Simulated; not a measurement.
# MnN, PBE: a self-consistent calculation at fixed positions

Program: an electronic-structure code (development build), plane waves with its own PAW datasets. The cell is a known structure type with other elements put in, then strained and with its atoms displaced. It was generated, and needn't be a real material.

## Input

Lengths are in Å, energies in eV and positions fractional. Keys for the starting density, mixing and convergence are left out.

```yaml
crystal:
  lattice:
    - [-0.010436, 1.981287, 1.983151]
    - [1.984653, -0.017979, 1.990695]
    - [1.976412, 1.98059, -0.009739]
  atoms:
    - { symbol: Mn, position: [0.011368, 0.00654, 0.981336] }
    - { symbol: "N", position: [0.493825, 0.547802, 0.47609] }
kpoints:
  mp_grid: { grid: [8, 8, 8], shift: [0.0, 0.5, 0.5] }
magnetization:
  spin_polarized: false
scf:
  occupations: { method: methfessel_paxton, width: 0.0616 }
  lower_state_search: "off"
hamiltonian:
  pseudopotentials: { kind: paw }
  xc: pbe
basis:
  ecutwfc: 420
```

## Result

- Free energy: -4282.6695 eV per cell, -2141.3348 eV per atom (its zero depends on the PAW datasets)
- Energy extrapolated to zero smearing: -4282.6696 eV per cell
- Valence electrons: 20
- k-points at the start of the run: 256
- Spin: not polarised

Electrons near each atom are the smooth valence density's integral over a sphere (radii in Å: Mn 1.40, N 1.02). The spheres may overlap, only waves up to 11 Å⁻¹ are summed, and the values aren't ionic charges.

| Atom | Electrons |
|---|---|
| Mn 1 | 15.82 |
| N 2 | 5.11 |

Long-wave Fourier components of the smooth valence density, as its integral over the cell times exp(-iG·r), in electrons:

| h k l | d, Å | Re | Im |
|---|---|---|---|
| 0 1 0 | 2.310 | 6.14 | 0.45 |
| 1 0 0 | 2.298 | 5.98 | -0.73 |
| 0 0 1 | 2.297 | 5.97 | 0.61 |
| 1 1 1 | 2.282 | 5.99 | 0.34 |
| 1 1 0 | 1.992 | 9.39 | -1.36 |
| 1 0 1 | 1.990 | 9.45 | 0.72 |
| 0 1 1 | 1.986 | 9.42 | 0.26 |
| 0 1 -1 | 1.414 | 5.43 | -1.13 |
| 1 -1 0 | 1.412 | 5.50 | 0.16 |
| 1 0 -1 | 1.407 | 5.43 | -0.97 |
| 1 2 1 | 1.405 | 5.43 | -0.52 |
| 2 1 1 | 1.402 | 5.46 | -0.37 |
| 1 1 2 | 1.399 | 5.42 | 0.59 |
| 1 -1 1 | 1.206 | 3.00 | 0.08 |

This state isn't known to be the ground state.
